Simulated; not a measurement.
# Tl2K2O2, HSE06: a self-consistent calculation at fixed positions

Program: an electronic-structure code (development build), plane waves with its own PAW datasets. The cell is strained, with displaced atoms. It was generated, and needn't be a real material. It carries a charge of -1 e.

## Input

Lengths are in Å, energies in eV and positions fractional. Keys for the starting density, mixing and convergence are left out.

```yaml
crystal:
  lattice:
    - [0.011373, 3.602592, -0.00212]
    - [6.412247, -1.781084, 0.037392]
    - [1.746555, 0.009136, -6.108428]
  atoms:
    - { symbol: Tl, position: [0.369359, 0.722617, 0.828351] }
    - { symbol: Tl, position: [0.605321, 0.279944, 0.141988] }
    - { symbol: K, position: [0.131896, 0.259433, 0.656251] }
    - { symbol: K, position: [0.850302, 0.738567, 0.335509] }
    - { symbol: O, position: [0.766772, 0.518279, 0.74716] }
    - { symbol: O, position: [0.261759, 0.508244, 0.237222] }
kpoints:
  mp_grid: { grid: [4, 2, 2], shift: [0, 0, 0] }
magnetization:
  spin_polarized: false
scf:
  occupations: { method: fermi_dirac, width: 0.1408 }
hamiltonian:
  pseudopotentials: { kind: paw }
  xc: hse06
total_charge: -1
basis:
  ecutwfc: 420
```

## Result

The hybrid ran on the mesh above. Its free energy and density were then corrected to a 5×3×3 mesh, by adding the change that a PBE run showed between the two meshes.

- Free energy: -27098.9655 eV per cell, -4516.4942 eV per atom (its zero depends on the PAW datasets)
- Valence electrons: 57
- k-points at the start of the run: 12
- Spin: not polarised

Electrons near each atom are the smooth valence density's integral over a sphere (radii in Å: Tl 1.40, K 1.40, O 0.95). The spheres may overlap, only waves up to 11 Å⁻¹ are summed, and the values aren't ionic charges.

| Atom | Electrons |
|---|---|
| Tl 1 | 11.32 |
| Tl 2 | 11.29 |
| K 3 | 7.93 |
| K 4 | 7.97 |
| O 5 | 5.62 |
| O 6 | 5.60 |

Long-wave Fourier components of the smooth valence density, as the integral over the cell of the density times exp(-iG·r), in electrons:

| h k l | d, Å | Re | Im |
|---|---|---|---|
| 0 1 0 | 6.181 | -16.3 | 0.98 |
| 0 0 1 | 6.118 | 4.34 | 0.88 |
| 0 1 1 | 5.087 | -6.90 | -1.16 |
| 0 1 -1 | 3.859 | 2.78 | -1.14 |
| 1 0 0 | 3.464 | -4.45 | -0.55 |
| 1 -1 0 | 3.453 | -0.12 | -0.30 |
| 1 0 1 | 3.119 | -3.94 | 0.98 |
| 0 2 1 | 3.117 | 1.62 | -0.19 |
| 1 -1 -1 | 3.107 | -1.58 | 0.57 |
| 0 1 2 | 3.093 | -11.5 | -2.52 |
| 0 2 0 | 3.090 | -14.5 | -1.45 |
| 0 0 2 | 3.059 | -19.1 | -2.15 |
| 1 0 -1 | 2.920 | -13.9 | -1.33 |
| 1 -1 1 | 2.916 | -13.7 | -2.75 |

This state isn't known to be the ground state.
